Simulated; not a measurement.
# Ir4Cm2, r2SCAN: a self-consistent calculation at fixed positions

Program: an electronic-structure code (development build), plane waves with its own PAW datasets. The cell is strained, with displaced atoms. It was generated, and needn't be a real material.

## Input

Lengths are in Å, energies in eV and positions fractional. Keys for the starting density, mixing and convergence are left out.

```yaml
crystal:
  lattice:
    - [0.002341, 3.806488, 3.851413]
    - [3.815098, 0.006697, 3.847057]
    - [3.807449, 3.794483, 0.014346]
  atoms:
    - { symbol: Ir, position: [0.621465, 0.598898, 0.612062] }
    - { symbol: Ir, position: [0.121553, 0.642155, 0.56835] }
    - { symbol: Ir, position: [0.599044, 0.641978, 0.120924] }
    - { symbol: Ir, position: [0.651596, 0.100473, 0.61516] }
    - { symbol: Cm, position: [0.066889, 0.949185, 0.033023] }
    - { symbol: Cm, position: [0.257333, 0.253613, 0.232196] }
kpoints:
  mp_grid: { grid: [4, 4, 4], shift: [0.5, 0.5, 0.0] }
magnetization:
  spin_polarized: false
scf:
  occupations: { method: fermi_dirac, width: 0.0129 }
  lower_state_search: standard
hamiltonian:
  pseudopotentials: { kind: paw }
  xc: r2scan
basis:
  ecutwfc: 500
```

## Result

- Free energy: -80186.2042 eV per cell, -13364.3674 eV per atom (its zero depends on the PAW datasets)
- Energy extrapolated to zero smearing: -80186.2010 eV per cell
- Valence electrons: 104
- k-points at the start of the run: 32
- Spin: not polarised

Electrons near each atom are the smooth valence density's integral over a sphere (radii in Å: Ir 1.40, Cm 1.40). The spheres may overlap, only waves up to 11 Å⁻¹ are summed, and the values aren't ionic charges.

| Atom | Electrons |
|---|---|
| Ir 1 | 16.09 |
| Ir 2 | 16.28 |
| Ir 3 | 16.24 |
| Ir 4 | 16.13 |
| Cm 5 | 15.74 |
| Cm 6 | 15.56 |

Long-wave Fourier components of the smooth valence density, as its integral over the cell times exp(-iG·r), in electrons:

| h k l | d, Å | Re | Im |
|---|---|---|---|
| 1 1 1 | 4.416 | -5.38 | -10.7 |
| 1 0 0 | 4.412 | -7.02 | -0.05 |
| 0 1 0 | 4.405 | -4.45 | 11.4 |
| 0 0 1 | 4.394 | -8.05 | -2.07 |
| 1 1 0 | 3.842 | 4.14 | -0.21 |
| 0 1 1 | 3.810 | 4.31 | 0.68 |
| 1 0 1 | 3.797 | -9.04 | -8.72 |
| 1 2 1 | 2.709 | 17.9 | -4.13 |
| 2 1 1 | 2.707 | 15.2 | -9.81 |
| 1 0 -1 | 2.702 | 17.0 | -3.97 |
| 0 1 -1 | 2.694 | 14.7 | 0.27 |
| 1 -1 0 | 2.691 | 14.7 | -3.15 |
| 1 1 2 | 2.688 | 14.4 | -0.75 |
| 2 2 1 | 2.317 | 18.6 | -16.8 |

This state isn't known to be the ground state.
